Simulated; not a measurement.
# Na2Sb2O6, PBE: a self-consistent calculation at fixed positions

Program: an electronic-structure code (development build), plane waves with its own PAW datasets. The cell is strained, with displaced atoms. It was generated, and needn't be a real material.

## Input

Lengths are in Å, energies in eV and positions fractional. Keys for the starting density, mixing and convergence are left out.

```yaml
crystal:
  lattice:
    - [2.624847, 4.69829, -0.049168]
    - [-2.618683, 4.694732, -0.113779]
    - [0.062674, -3.225253, 5.35738]
  atoms:
    - { symbol: Na, position: [0.629724, 0.63303, 0.918674] }
    - { symbol: Na, position: [0.348029, 0.372708, 0.067414] }
    - { symbol: Sb, position: [0.876579, 0.839546, 0.51849] }
    - { symbol: Sb, position: [0.158278, 0.1698, 0.478603] }
    - { symbol: O, position: [0.792847, 0.057146, 0.288209] }
    - { symbol: O, position: [0.468042, 0.835424, 0.355519] }
    - { symbol: O, position: [0.058164, 0.418158, 0.274328] }
    - { symbol: O, position: [0.189178, 0.944514, 0.706195] }
    - { symbol: O, position: [0.548937, 0.21834, 0.714513] }
    - { symbol: O, position: [0.958849, 0.547367, 0.713209] }
kpoints:
  mp_grid: { grid: [4, 4, 4], shift: [0.5, 0.5, 0.5] }
magnetization:
  spin_polarized: false
scf:
  occupations: { method: fermi_dirac }
  lower_state_search: "off"
hamiltonian:
  pseudopotentials: { kind: paw }
  xc: pbe
basis:
  ecutwfc: 420
```

## Result

- Free energy: -19345.3669 eV per cell, -1934.5367 eV per atom (its zero depends on the PAW datasets)
- Energy extrapolated to zero smearing: -19345.3669 eV per cell
- Valence electrons: 84
- k-points at the start of the run: 32
- Spin: not polarised

Electrons near each atom are the smooth valence density's integral over a sphere (radii in Å: Na 1.40, Sb 1.40, O 0.95). The spheres may overlap, only waves up to 11 Å⁻¹ are summed, and the values aren't ionic charges.

| Atom | Electrons |
|---|---|
| Na 1 | 8.46 |
| Na 2 | 8.38 |
| Sb 3 | 14.08 |
| Sb 4 | 14.15 |
| O 5 | 5.72 |
| O 6 | 5.89 |
| O 7 | 5.74 |
| O 8 | 5.86 |
| O 9 | 5.73 |
| O 10 | 5.72 |

Long-wave Fourier components of the smooth valence density, as the integral over the cell of the density times exp(-iG·r), in electrons:

| h k l | d, Å | Re | Im |
|---|---|---|---|
| 0 0 1 | 5.299 | -19.3 | 1.41 |
| 1 1 -1 | 4.546 | 5.04 | -1.89 |
| 1 0 0 | 4.407 | 7.47 | -1.95 |
| 0 1 0 | 4.351 | 4.81 | -1.97 |
| 0 1 -1 | 4.032 | -16.1 | 0.44 |
| 1 1 0 | 3.981 | -14.0 | 0.97 |
| 1 0 -1 | 3.962 | -16.7 | 1.86 |
| 1 1 -2 | 3.087 | -21.3 | 0.38 |
| 1 0 1 | 3.009 | -19.9 | 0.06 |
| 0 1 1 | 2.944 | -24.2 | -2.80 |
| 2 1 -1 | 2.689 | 14.8 | -3.11 |
| 1 2 -1 | 2.685 | 17.2 | -3.84 |
| 0 1 -2 | 2.659 | 8.29 | 1.12 |
| 0 0 2 | 2.650 | 3.30 | 2.31 |

This state isn't known to be the ground state.
